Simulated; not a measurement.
# Gd3Ag3Ge3, PBE: a self-consistent calculation at fixed positions

Program: an electronic-structure code (development build), plane waves with its own PAW datasets. The cell is disordered. It was generated, and needn't be a real material.

## Input

Lengths are in Å, energies in eV and positions fractional. Keys for the starting density, mixing and convergence are left out.

```yaml
crystal:
  lattice:
    - [6.112372, 0.41636, -0.432329]
    - [0.179364, 6.220805, 1.189857]
    - [-0.81847, 1.678616, 5.862126]
  atoms:
    - { symbol: Gd, position: [0.600891, 0.823624, 0.079578] }
    - { symbol: Gd, position: [0.019547, 0.701973, 0.54708] }
    - { symbol: Gd, position: [0.458206, 0.977008, 0.485762] }
    - { symbol: Ag, position: [0.009086, 0.205119, 0.016284] }
    - { symbol: Ag, position: [0.309731, 0.476726, 0.069295] }
    - { symbol: Ag, position: [0.028861, 0.308127, 0.399868] }
    - { symbol: Ge, position: [0.650407, 0.369513, 0.511144] }
    - { symbol: Ge, position: [0.902825, 0.988738, 0.76477] }
    - { symbol: Ge, position: [0.384005, 0.308828, 0.769014] }
kpoints:
  mp_grid: { grid: [3, 3, 4], shift: [0.5, 0.5, 0.0] }
magnetization:
  spin_polarized: false
scf:
  occupations: { method: fermi_dirac }
  lower_state_search: "off"
hamiltonian:
  pseudopotentials: { kind: paw }
  xc: pbe
basis:
  ecutwfc: 420
```

## Result

- Free energy: -63632.2507 eV per cell, -7070.2501 eV per atom (its zero depends on the PAW datasets)
- Energy extrapolated to zero smearing: -63631.0404 eV per cell
- Valence electrons: 153
- k-points at the start of the run: 19
- Spin: not polarised

Electrons near each atom are the smooth valence density's integral over a sphere (radii in Å: Gd 1.40, Ag 1.40, Ge 1.40). The spheres may overlap, only waves up to 11 Å⁻¹ are summed, and the values aren't ionic charges.

| Atom | Electrons |
|---|---|
| Gd 1 | 15.98 |
| Gd 2 | 15.97 |
| Gd 3 | 15.93 |
| Ag 4 | 18.15 |
| Ag 5 | 18.17 |
| Ag 6 | 18.24 |
| Ge 7 | 13.18 |
| Ge 8 | 13.16 |
| Ge 9 | 13.03 |

Long-wave Fourier components of the smooth valence density, as its integral over the cell times exp(-iG·r), in electrons:

| h k l | d, Å | Re | Im |
|---|---|---|---|
| 1 0 0 | 5.938 | 9.10 | -7.57 |
| 0 1 0 | 5.584 | -1.40 | -24.0 |
| 0 0 1 | 5.350 | -7.34 | 2.75 |
| 0 1 1 | 5.290 | 0.60 | 9.53 |
| 1 0 -1 | 4.564 | -1.62 | -11.9 |
| 1 1 0 | 4.500 | -11.8 | 5.30 |
| 1 -1 -1 | 4.087 | 12.9 | 33.2 |
| 1 1 1 | 3.825 | -20.8 | 14.0 |
| 1 -1 0 | 3.740 | 11.0 | 29.8 |
| 1 0 1 | 3.567 | -7.28 | -6.68 |
| 0 1 -1 | 3.190 | -1.81 | -10.7 |
| 1 1 -1 | 3.158 | 28.9 | -11.9 |
| 0 2 1 | 3.151 | 4.74 | -5.28 |
| 0 1 2 | 3.025 | 13.4 | 5.42 |

This state isn't known to be the ground state.
